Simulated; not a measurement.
# NiIr3Ho2, PBE +U: a self-consistent calculation at fixed positions

Program: an electronic-structure code (development build), plane waves with its own PAW datasets. The cell is a crystal's, with a point defect. It was generated, and needn't be a real material.

## Input

Lengths are in Å, energies in eV and positions fractional. Keys for the starting density, mixing and convergence are left out.

```yaml
crystal:
  lattice:
    - [0.070933, 3.714581, 3.590355]
    - [3.765416, -0.024442, 3.68573]
    - [3.74519, 3.78973, -0.004216]
  atoms:
    - { symbol: Ni, position: [0.614936, 0.616947, 0.630254], spin: 2.0 }
    - { symbol: Ir, position: [0.122131, 0.634406, 0.621848], spin: 1.0 }
    - { symbol: Ir, position: [0.626865, 0.625827, 0.127052], spin: 1.0 }
    - { symbol: Ir, position: [0.619855, 0.120885, 0.628359], spin: 1.0 }
    - { symbol: Ho, position: [0.991224, 0.008387, 0.994962], spin: 4.0 }
    - { symbol: Ho, position: [0.246092, 0.255784, 0.251388], spin: 4.0 }
kpoints:
  mp_grid: { grid: [4, 4, 4], shift: [0.0, 0.0, 0.0] }
magnetization:
  spin_polarized: true
scf:
  occupations: { method: fermi_dirac }
hamiltonian:
  pseudopotentials: { kind: paw }
  xc: pbe
  hubbard:
    projectors: all-electron-ortho-atomic
    sites:
      - { species: Ho, l: f, u_eff: 4.52 }
      - { species: Ni, l: d, u_eff: 4.12 }
basis:
  ecutwfc: 420
```

## Result

- Free energy: -64285.1357 eV per cell, -10714.1893 eV per atom (its zero depends on the PAW datasets)
- Energy extrapolated to zero smearing: -64285.0485 eV per cell
- Valence electrons: 111
- k-points at the start of the run: 36
- Spin: collinear
- Total spin moment of the cell: about 8.0 μB

Electrons near each atom are the smooth valence density's integral over a sphere (radii in Å: Ni 1.38, Ir 1.40, Ho 1.40). The spheres may overlap, only waves up to 11 Å⁻¹ are summed, and the values aren't ionic charges. The spin moments are the program's own, from other spheres that don't overlap.

| Atom | Electrons | Spin moment, μB |
|---|---|---|
| Ni 1 | 17.92 | -0.04 |
| Ir 2 | 16.21 | -0.05 |
| Ir 3 | 16.18 | -0.04 |
| Ir 4 | 16.17 | -0.04 |
| Ho 5 | 18.93 | 4.01 |
| Ho 6 | 18.93 | 4.02 |

Long-wave Fourier components of the smooth valence density, as its integral over the cell times exp(-iG·r), in electrons:

| h k l | d, Å | Re | Im |
|---|---|---|---|
| 0 1 0 | 4.335 | -4.14 | 3.20 |
| 0 0 1 | 4.301 | -3.71 | 4.59 |
| 1 1 1 | 4.296 | -0.80 | 1.47 |
| 1 0 0 | 4.187 | -4.12 | 3.96 |
| 1 0 1 | 3.763 | 0.38 | -1.98 |
| 0 1 1 | 3.719 | -0.04 | -2.70 |
| 1 1 0 | 3.638 | 1.28 | -2.87 |
| 1 1 2 | 2.664 | 20.2 | 0.33 |
| 0 1 -1 | 2.652 | 28.3 | -1.46 |
| 1 2 1 | 2.634 | 20.0 | -4.13 |
| 1 -1 0 | 2.627 | 28.2 | 1.42 |
| 2 1 1 | 2.581 | 19.5 | -0.45 |
| 1 0 -1 | 2.569 | 27.8 | 2.34 |
| 1 0 2 | 2.280 | 24.4 | 24.7 |

This state isn't known to be the ground state. An open f shell has many self-consistent states, and a run often ends in a higher one.
